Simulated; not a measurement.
# Bi2O2I2, r2SCAN: a self-consistent calculation at fixed positions

Program: an electronic-structure code (development build), plane waves with its own PAW datasets. The cell is a slab in vacuum. It was generated, and needn't be a real material.

## Input

Lengths are in Å, energies in eV and positions fractional. Keys for the starting density, mixing and convergence are left out.

```yaml
crystal:
  lattice:
    - [4.109658, 0.0, 0.0]
    - [-0.350453, 10.273946, 0.0]
    - [0.0, 0.0, 20.26252146]
  atoms:
    - { symbol: Bi, position: [0.002971, 0.20908, 0.49312368] }
    - { symbol: Bi, position: [0.493695, 0.903392, 0.44734682] }
    - { symbol: O, position: [0.982402, 0.017608, 0.4194937] }
    - { symbol: O, position: [0.494401, 0.097432, 0.51681953] }
    - { symbol: I, position: [0.990941, 0.825968, 0.58050631] }
    - { symbol: I, position: [0.481707, 0.466808, 0.54911174] }
kpoints:
  mp_grid: { grid: [5, 2, 1], shift: [0.5, 0.0, 0.0] }
magnetization:
  spin_polarized: false
scf:
  occupations: { method: methfessel_paxton, width: 0.048 }
  lower_state_search: "off"
hamiltonian:
  pseudopotentials: { kind: paw }
  xc: r2scan
efield:
  axis: 3
  dipole_correction: true
  amplitude: -0.191
basis:
  ecutwfc: 500
```

## Result

- Free energy: -41012.4728 eV per cell, -6835.4121 eV per atom (its zero depends on the PAW datasets)
- Energy extrapolated to zero smearing: -41012.4728 eV per cell
- Valence electrons: 76
- k-points at the start of the run: 6
- Spin: not polarised

Electrons near each atom are the smooth valence density's integral over a sphere (radii in Å: Bi 1.40, O 0.95, I 1.40). The spheres may overlap, only waves up to 11 Å⁻¹ are summed, and the values aren't ionic charges.

| Atom | Electrons |
|---|---|
| Bi 1 | 12.42 |
| Bi 2 | 12.44 |
| O 3 | 5.51 |
| O 4 | 5.49 |
| I 5 | 14.99 |
| I 6 | 15.02 |

Long-wave Fourier components of the smooth valence density, as its integral over the cell times exp(-iG·r), in electrons:

| h k l | d, Å | Re | Im |
|---|---|---|---|
| 0 0 1 | 20.262 | -70.4 | 5.73 |
| 0 1 0 | 10.274 | 17.2 | 1.46 |
| 0 0 2 | 10.131 | 55.4 | -9.77 |
| 0 1 1 | 9.163 | -19.4 | -6.88 |
| 0 1 -1 | 9.163 | -11.5 | 7.81 |
| 0 1 2 | 7.214 | 16.9 | 7.96 |
| 0 1 -2 | 7.214 | 4.57 | -19.0 |
| 0 0 3 | 6.754 | -35.3 | 11.2 |
| 0 1 3 | 5.644 | -10.6 | -5.60 |
| 0 1 -3 | 5.644 | 1.09 | 29.2 |
| 0 2 0 | 5.137 | 6.40 | 15.8 |
| 0 0 4 | 5.066 | 15.3 | -10.0 |
| 0 2 1 | 4.979 | -9.90 | -16.8 |
| 0 2 -1 | 4.979 | -1.72 | -10.1 |

This state isn't known to be the ground state.
